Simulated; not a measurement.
# Bi, PBE: a self-consistent calculation at fixed positions

Program: an electronic-structure code (development build), plane waves with its own PAW datasets. The system is an isolated atom, molecule or cluster in a periodic box.

## Input

Lengths are in Å, energies in eV and positions fractional. Keys for the starting density, mixing and convergence are left out.

```yaml
crystal:
  lattice:
    - [6.271921, 0.0, 0.0]
    - [0.0, 9.033293, 0.0]
    - [0.0, 0.0, 5.893553]
  atoms:
    - { symbol: Bi, position: [0.543237, 0.793366, 0.731043] }
kpoints:
  mp_grid: { grid: [1, 1, 1], shift: [0.0, 0.0, 0.0] }
magnetization:
  spin_polarized: false
scf:
  occupations: { method: fermi_dirac }
  lower_state_search: "off"
hamiltonian:
  pseudopotentials: { kind: paw }
  xc: pbe
basis:
  ecutwfc: 420
```

## Result

- Free energy: -12392.8472 eV per cell, -12392.8472 eV per atom (its zero depends on the PAW datasets)
- Energy extrapolated to zero smearing: -12392.6453 eV per cell
- Valence electrons: 15
- k-points at the start of the run: 1
- Spin: not polarised

Electrons near each atom are the smooth valence density's integral over a sphere (radii in Å: Bi 1.40). The spheres may overlap, only waves up to 11 Å⁻¹ are summed, and the values aren't ionic charges.

| Atom | Electrons |
|---|---|
| Bi 1 | 12.66 |

Long-wave Fourier components of the smooth valence density, as its integral over the cell times exp(-iG·r), in electrons:

| h k l | d, Å | Re | Im |
|---|---|---|---|
| 0 1 0 | 9.033 | 3.68 | 13.2 |
| 1 0 0 | 6.272 | -12.2 | 3.39 |
| 0 0 1 | 5.894 | -1.47 | 12.3 |
| 1 1 0 | 5.152 | -6.03 | -9.96 |
| 1 -1 0 | 5.152 | -0.01 | 11.6 |
| 0 1 1 | 4.936 | -11.3 | 1.75 |
| 0 1 -1 | 4.936 | 10.6 | -4.38 |
| 0 2 0 | 4.517 | -9.18 | 5.57 |
| 1 0 1 | 4.295 | -1.62 | -10.5 |
| 1 0 -1 | 4.295 | 4.06 | 9.87 |
| 1 1 1 | 3.879 | 9.05 | -4.10 |
| 1 1 -1 | 3.879 | -7.83 | 6.12 |
| 1 -1 1 | 3.879 | -9.87 | -1.19 |
| 1 -1 -1 | 3.879 | 9.87 | -1.17 |

This state isn't known to be the ground state.
